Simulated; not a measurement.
# SnVFe2, PBE: a self-consistent calculation at fixed positions

Program: an electronic-structure code (development build), plane waves with its own PAW datasets. The cell is strained, with displaced atoms. It was generated, and needn't be a real material.

## Input

Lengths are in Å, energies in eV and positions fractional. Keys for the starting density, mixing and convergence are left out.

```yaml
crystal:
  lattice:
    - [0.049774, 3.078299, 3.097161]
    - [3.078998, 0.113624, 3.033311]
    - [3.150571, 3.086022, 0.042051]
  atoms:
    - { symbol: Sn, position: [0.005214, 0.954763, 0.990291] }
    - { symbol: V, position: [0.532588, 0.443289, 0.503086] }
    - { symbol: Fe, position: [0.196896, 0.301483, 0.240623] }
    - { symbol: Fe, position: [0.78367, 0.714897, 0.801053] }
kpoints:
  mp_grid: { grid: [5, 5, 5], shift: [0.5, 0.0, 0.5] }
magnetization:
  spin_polarized: false
scf:
  occupations: { method: fermi_dirac }
  lower_state_search: "off"
hamiltonian:
  pseudopotentials: { kind: paw }
  xc: pbe
basis:
  ecutwfc: 420
```

## Result

- Free energy: -17896.2658 eV per cell, -4474.0664 eV per atom (its zero depends on the PAW datasets)
- Energy extrapolated to zero smearing: -17896.1811 eV per cell
- Valence electrons: 59
- k-points at the start of the run: 63
- Spin: not polarised

Electrons near each atom are the smooth valence density's integral over a sphere (radii in Å: Sn 1.40, V 1.40, Fe 1.40). The spheres may overlap, only waves up to 11 Å⁻¹ are summed, and the values aren't ionic charges.

| Atom | Electrons |
|---|---|
| Sn 1 | 12.74 |
| V 2 | 12.27 |
| Fe 3 | 16.09 |
| Fe 4 | 16.01 |

Long-wave Fourier components of the smooth valence density, as the integral over the cell of the density times exp(-iG·r), in electrons:

| h k l | d, Å | Re | Im |
|---|---|---|---|
| 1 1 1 | 3.604 | -5.13 | 2.24 |
| 0 0 1 | 3.537 | 4.71 | 0.11 |
| 1 0 0 | 3.527 | 6.97 | 2.01 |
| 0 1 0 | 3.429 | -6.50 | -0.30 |
| 0 1 1 | 3.088 | -7.02 | 9.98 |
| 1 1 0 | 3.043 | -6.88 | 3.15 |
| 1 0 1 | 3.022 | -4.21 | -0.22 |
| 1 1 2 | 2.204 | 28.2 | -1.41 |
| 2 1 1 | 2.183 | 28.0 | 0.18 |
| 1 0 -1 | 2.176 | 29.6 | 1.77 |
| 1 2 1 | 2.159 | 27.9 | 2.99 |
| 1 -1 0 | 2.118 | 25.4 | -3.23 |
| 0 1 -1 | 2.108 | 26.7 | 4.67 |
| 1 2 2 | 1.879 | 0.69 | -0.01 |

This state isn't known to be the ground state. Spin polarisation was switched off, and a magnetic state may lie much lower.
